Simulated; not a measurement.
# GeLi, a composed functional: a self-consistent calculation at fixed positions

Program: an electronic-structure code (development build), plane waves with its own PAW datasets. The system is an isolated atom, molecule or cluster in a periodic box.

## Input

Lengths are in Å, energies in eV and positions fractional. Keys for the starting density, mixing and convergence are left out.

```yaml
crystal:
  lattice:
    - [11.076746, 0.0, 0.0]
    - [0.0, 10.062512, 0.0]
    - [0.0, 0.0, 9.443047]
  atoms:
    - { symbol: Ge, position: [0.493277, 0.02127, 0.658901] }
    - { symbol: Li, position: [0.564984, 0.195219, 0.541168] }
kpoints:
  mp_grid: { grid: [1, 1, 1], shift: [0.0, 0.0, 0.0] }
magnetization:
  spin_polarized: false
scf:
  occupations: { method: fermi_dirac }
  lower_state_search: "off"
hamiltonian:
  pseudopotentials: { kind: paw }
  xc: { exchange: { pbe: 0.25, rpw86: 0.75 }, correlation: pbe }
basis:
  ecutwfc: 420
```

## Result

- Free energy: -4520.1987 eV per cell, -2260.0993 eV per atom (its zero depends on the PAW datasets)
- Energy extrapolated to zero smearing: -4520.0287 eV per cell
- Valence electrons: 17
- k-points at the start of the run: 1
- Spin: not polarised

Electrons near each atom are the smooth valence density's integral over a sphere (radii in Å: Ge 1.40, Li 1.40). The spheres may overlap, only waves up to 11 Å⁻¹ are summed, and the values aren't ionic charges.

| Atom | Electrons |
|---|---|
| Ge 1 | 12.53 |
| Li 2 | 2.61 |

Long-wave Fourier components of the smooth valence density, as its integral over the cell times exp(-iG·r), in electrons:

| h k l | d, Å | Re | Im |
|---|---|---|---|
| 1 0 0 | 11.077 | -16.1 | 0.38 |
| 0 1 0 | 10.062 | 14.5 | -4.15 |
| 0 0 1 | 9.443 | -9.73 | 12.1 |
| 1 1 0 | 7.448 | -13.0 | 3.65 |
| 1 -1 0 | 7.448 | -14.6 | -4.01 |
| 1 0 1 | 7.186 | 9.40 | -12.2 |
| 1 0 -1 | 7.186 | 8.99 | 11.0 |
| 0 1 1 | 6.886 | -5.76 | 14.1 |
| 0 1 -1 | 6.886 | -9.89 | -7.90 |
| 1 1 1 | 5.848 | 5.14 | -13.3 |
| 1 1 -1 | 5.848 | 8.33 | 7.47 |
| 1 -1 1 | 5.848 | 10.5 | -8.05 |
| 1 -1 -1 | 5.848 | 5.93 | 13.6 |
| 2 0 0 | 5.538 | 13.9 | -0.55 |

This state isn't known to be the ground state.
